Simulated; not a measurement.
# Au2Ag2Te8, PBE: a self-consistent calculation at fixed positions

Program: an electronic-structure code (development build), plane waves with its own PAW datasets. The cell is strained, with displaced atoms. It was generated, and needn't be a real material.

## Input

Lengths are in Å, energies in eV and positions fractional. Keys for the starting density, mixing and convergence are left out.

```yaml
crystal:
  lattice:
    - [-3.15846, 0.003144, 8.505796]
    - [-0.005105, 4.546023, -0.000196]
    - [-9.103674, 0.010204, 0.030824]
  atoms:
    - { symbol: Au, position: [0.990454, 0.019283, 0.996067] }
    - { symbol: Au, position: [0.488596, 0.947547, 0.485385] }
    - { symbol: Ag, position: [0.207685, 0.536658, 0.30046] }
    - { symbol: Ag, position: [0.711212, 0.480847, 0.787007] }
    - { symbol: Te, position: [0.932348, 0.001793, 0.706903] }
    - { symbol: Te, position: [0.524995, 0.979634, 0.748413] }
    - { symbol: Te, position: [0.997451, 0.943873, 0.310646] }
    - { symbol: Te, position: [0.522599, 0.029078, 0.182121] }
    - { symbol: Te, position: [0.26549, 0.446736, 0.950228] }
    - { symbol: Te, position: [0.313565, 0.437056, 0.574136] }
    - { symbol: Te, position: [0.733239, 0.504238, 0.050461] }
    - { symbol: Te, position: [0.70219, 0.598467, 0.462624] }
kpoints:
  mp_grid: { grid: [2, 4, 2], shift: [0.5, 0.5, 0.5] }
magnetization:
  spin_polarized: false
scf:
  occupations: { method: fermi_dirac, width: 0.0239 }
  lower_state_search: "off"
hamiltonian:
  pseudopotentials: { kind: paw }
  xc: pbe
basis:
  ecutwfc: 420
```

## Result

- Free energy: -97317.0102 eV per cell, -8109.7509 eV per atom (its zero depends on the PAW datasets)
- Energy extrapolated to zero smearing: -97317.0010 eV per cell
- Valence electrons: 204
- k-points at the start of the run: 8
- Spin: not polarised

Electrons near each atom are the smooth valence density's integral over a sphere (radii in Å: Au 1.40, Ag 1.40, Te 1.40). The spheres may overlap, only waves up to 11 Å⁻¹ are summed, and the values aren't ionic charges.

| Atom | Electrons |
|---|---|
| Au 1 | 17.67 |
| Au 2 | 18.16 |
| Ag 3 | 17.96 |
| Ag 4 | 18.17 |
| Te 5 | 13.96 |
| Te 6 | 14.06 |
| Te 7 | 14.01 |
| Te 8 | 14.03 |
| Te 9 | 13.92 |
| Te 10 | 14.04 |
| Te 11 | 14.06 |
| Te 12 | 14.12 |

Long-wave Fourier components of the smooth valence density, as its integral over the cell times exp(-iG·r), in electrons:

| h k l | d, Å | Re | Im |
|---|---|---|---|
| 0 0 1 | 8.524 | -4.27 | 4.20 |
| 1 0 0 | 8.495 | -13.5 | 11.0 |
| 1 0 1 | 7.470 | 3.20 | -0.84 |
| 1 0 -1 | 5.176 | 41.6 | 17.6 |
| 0 1 0 | 4.546 | 1.40 | 6.84 |
| 1 0 2 | 4.494 | -0.01 | 7.45 |
| 2 0 1 | 4.482 | -21.2 | -10.5 |
| 0 0 2 | 4.262 | 1.63 | 8.03 |
| 2 0 0 | 4.247 | 3.56 | -7.05 |
| 0 1 1 | 4.015 | 7.34 | -17.6 |
| 1 -1 0 | 4.008 | 17.5 | 8.59 |
| 1 1 0 | 4.008 | -0.46 | 7.66 |
| 0 1 -1 | 4.008 | -14.0 | -14.2 |
| 1 1 1 | 3.887 | 33.7 | 1.20 |

This state isn't known to be the ground state.
